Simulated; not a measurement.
# Sc4Ga4Ni8, r2SCAN: a self-consistent calculation at fixed positions

Program: an electronic-structure code (development build), plane waves with its own PAW datasets. The cell is a slab in vacuum. It was generated, and needn't be a real material.

## Input

Lengths are in Å, energies in eV and positions fractional. Keys for the starting density, mixing and convergence are left out.

```yaml
crystal:
  lattice:
    - [4.15318, 0.0, 0.0]
    - [2.07848, -3.598265, 0.0]
    - [0.0, 0.0, 21.967811]
  atoms:
    - { symbol: Sc, position: [0.577054, 0.545407, 0.016175] }
    - { symbol: Sc, position: [0.859118, 0.956879, 0.167419] }
    - { symbol: Sc, position: [0.20054, 0.172001, 0.331005] }
    - { symbol: Sc, position: [0.515442, 0.525599, 0.475662] }
    - { symbol: Ga, position: [0.263399, 0.164055, 0.103674] }
    - { symbol: Ga, position: [0.587041, 0.584306, 0.243608] }
    - { symbol: Ga, position: [0.77953, 0.928987, 0.399113] }
    - { symbol: Ga, position: [0.205349, 0.191836, 0.557355] }
    - { symbol: Ni, position: [0.54032, 0.555534, 0.132952] }
    - { symbol: Ni, position: [0.919863, 0.846205, 0.277788] }
    - { symbol: Ni, position: [0.268325, 0.17697, 0.441805] }
    - { symbol: Ni, position: [0.491611, 0.5223, 0.594653] }
    - { symbol: Ni, position: [0.857894, 0.927349, 0.05816] }
    - { symbol: Ni, position: [0.164964, 0.248547, 0.208894] }
    - { symbol: Ni, position: [0.489852, 0.555231, 0.363291] }
    - { symbol: Ni, position: [0.854211, 0.921671, 0.522669] }
kpoints:
  mp_grid: { grid: [5, 5, 1], shift: [0.0, 0.0, 0.0] }
magnetization:
  spin_polarized: false
scf:
  occupations: { method: fermi_dirac }
  lower_state_search: "off"
hamiltonian:
  pseudopotentials: { kind: paw }
  xc: r2scan
basis:
  ecutwfc: 500
```

## Result

- Free energy: -70487.7152 eV per cell, -4405.4822 eV per atom (its zero depends on the PAW datasets)
- Energy extrapolated to zero smearing: -70487.5409 eV per cell
- Valence electrons: 240
- k-points at the start of the run: 13
- Spin: not polarised

Electrons near each atom are the smooth valence density's integral over a sphere (radii in Å: Sc 1.40, Ga 1.40, Ni 1.38). The spheres may overlap, only waves up to 11 Å⁻¹ are summed, and the values aren't ionic charges.

| Atom | Electrons |
|---|---|
| Sc 1 | 9.56 |
| Sc 2 | 10.27 |
| Sc 3 | 10.03 |
| Sc 4 | 10.07 |
| Ga 5 | 12.59 |
| Ga 6 | 12.60 |
| Ga 7 | 12.73 |
| Ga 8 | 12.32 |
| Ni 9 | 18.10 |
| Ni 10 | 17.92 |
| Ni 11 | 18.22 |
| Ni 12 | 17.39 |
| Ni 13 | 17.90 |
| Ni 14 | 18.08 |
| Ni 15 | 18.04 |
| Ni 16 | 17.77 |

Long-wave Fourier components of the smooth valence density, as the integral over the cell of the density times exp(-iG·r), in electrons:

| h k l | d, Å | Re | Im |
|---|---|---|---|
| 0 0 1 | 21.968 | -42.3 | -107 |
| 0 0 2 | 10.984 | 26.8 | -32.6 |
| 0 0 3 | 7.323 | -21.9 | -5.74 |
| 0 0 4 | 5.492 | -4.51 | -25.8 |
| 0 0 5 | 4.394 | 10.6 | 1.44 |
| 0 0 6 | 3.661 | -23.3 | -14.5 |
| 0 1 0 | 3.598 | 4.74 | -0.10 |
| 1 1 0 | 3.598 | 16.9 | 2.55 |
| 1 0 0 | 3.596 | -18.1 | 3.20 |
| 0 1 1 | 3.551 | 1.98 | 0.87 |
| 0 1 -1 | 3.551 | -3.67 | 14.4 |
| 1 1 1 | 3.551 | -1.95 | -2.91 |
| 1 1 -1 | 3.551 | 5.00 | -8.80 |
| 1 0 1 | 3.549 | 12.4 | 11.2 |

This state isn't known to be the ground state. Spin polarisation was switched off, and a magnetic state may lie much lower.
